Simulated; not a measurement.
# Y4Hg2As4, PBEsol with spin-orbit coupling: a self-consistent calculation at fixed positions

Program: an electronic-structure code (development build), plane waves with its own PAW datasets. The cell is a known structure type with other elements put in, then strained and with its atoms displaced. It was generated, and needn't be a real material.

## Input

Lengths are in Å, energies in eV and positions fractional. Keys for the starting density, mixing and convergence are left out.

```yaml
crystal:
  lattice:
    - [4.514045, 0.018843, -0.006048]
    - [2.221288, -8.341386, 0.066178]
    - [0.010211, 0.061603, -7.404259]
  atoms:
    - { symbol: "Y", position: [0.279617, 0.406706, 0.377066] }
    - { symbol: "Y", position: [0.715336, 0.57371, 0.90608] }
    - { symbol: "Y", position: [0.463357, 0.045957, 0.720827] }
    - { symbol: "Y", position: [0.556584, 0.934472, 0.251113] }
    - { symbol: Hg, position: [0.08056, 0.814925, 0.568892] }
    - { symbol: Hg, position: [0.901746, 0.184689, 0.095693] }
    - { symbol: As, position: [0.074596, 0.87204, 0.941938] }
    - { symbol: As, position: [0.903136, 0.125559, 0.42261] }
    - { symbol: As, position: [0.313718, 0.350076, 0.982369] }
    - { symbol: As, position: [0.701067, 0.65966, 0.471907] }
kpoints:
  mp_grid: { grid: [4, 2, 3], shift: [0.5, 0.0, 0.0] }
magnetization:
  noncollinear: true
  spin_orbit: true
scf:
  occupations: { method: fermi_dirac, width: 0.0194 }
hamiltonian:
  pseudopotentials: { kind: paw_fr }
  xc: pbesol
basis:
  ecutwfc: 420
```

## Result

- Free energy: -61856.9627 eV per cell, -6185.6963 eV per atom (its zero depends on the PAW datasets)
- Energy extrapolated to zero smearing: -61856.9549 eV per cell
- Valence electrons: 144
- k-points at the start of the run: 12
- Spin: spinor wavefunctions, with every site's spin moment under 0.01 μB

Electrons near each atom are the smooth valence density's integral over a sphere (radii in Å: Y 1.40, Hg 1.40, As 1.40). The spheres may overlap, only waves up to 11 Å⁻¹ are summed, and the values aren't ionic charges.

| Atom | Electrons |
|---|---|
| Y 1 | 8.72 |
| Y 2 | 8.68 |
| Y 3 | 8.77 |
| Y 4 | 8.84 |
| Hg 5 | 18.73 |
| Hg 6 | 18.72 |
| As 7 | 13.95 |
| As 8 | 14.13 |
| As 9 | 14.05 |
| As 10 | 14.08 |

Long-wave Fourier components of the smooth valence density, as its integral over the cell times exp(-iG·r), in electrons:

| h k l | d, Å | Re | Im |
|---|---|---|---|
| 0 1 0 | 8.350 | 20.2 | 0.76 |
| 0 0 1 | 7.404 | -1.41 | -6.65 |
| 0 1 -1 | 5.586 | 16.1 | -24.1 |
| 0 1 1 | 5.495 | -23.4 | -25.6 |
| 1 0 0 | 4.367 | 22.3 | 4.18 |
| 1 1 0 | 4.348 | 16.2 | 4.09 |
| 0 2 0 | 4.175 | -12.7 | 2.78 |
| 1 0 1 | 3.773 | 11.0 | -10.6 |
| 1 1 -1 | 3.752 | 9.05 | 1.95 |
| 1 0 -1 | 3.750 | -12.2 | -6.53 |
| 1 1 1 | 3.747 | -2.96 | -1.87 |
| 0 0 2 | 3.702 | 41.4 | 9.05 |
| 0 2 -1 | 3.663 | 9.84 | 12.4 |
| 0 2 1 | 3.611 | -5.58 | 18.5 |

This state isn't known to be the ground state.
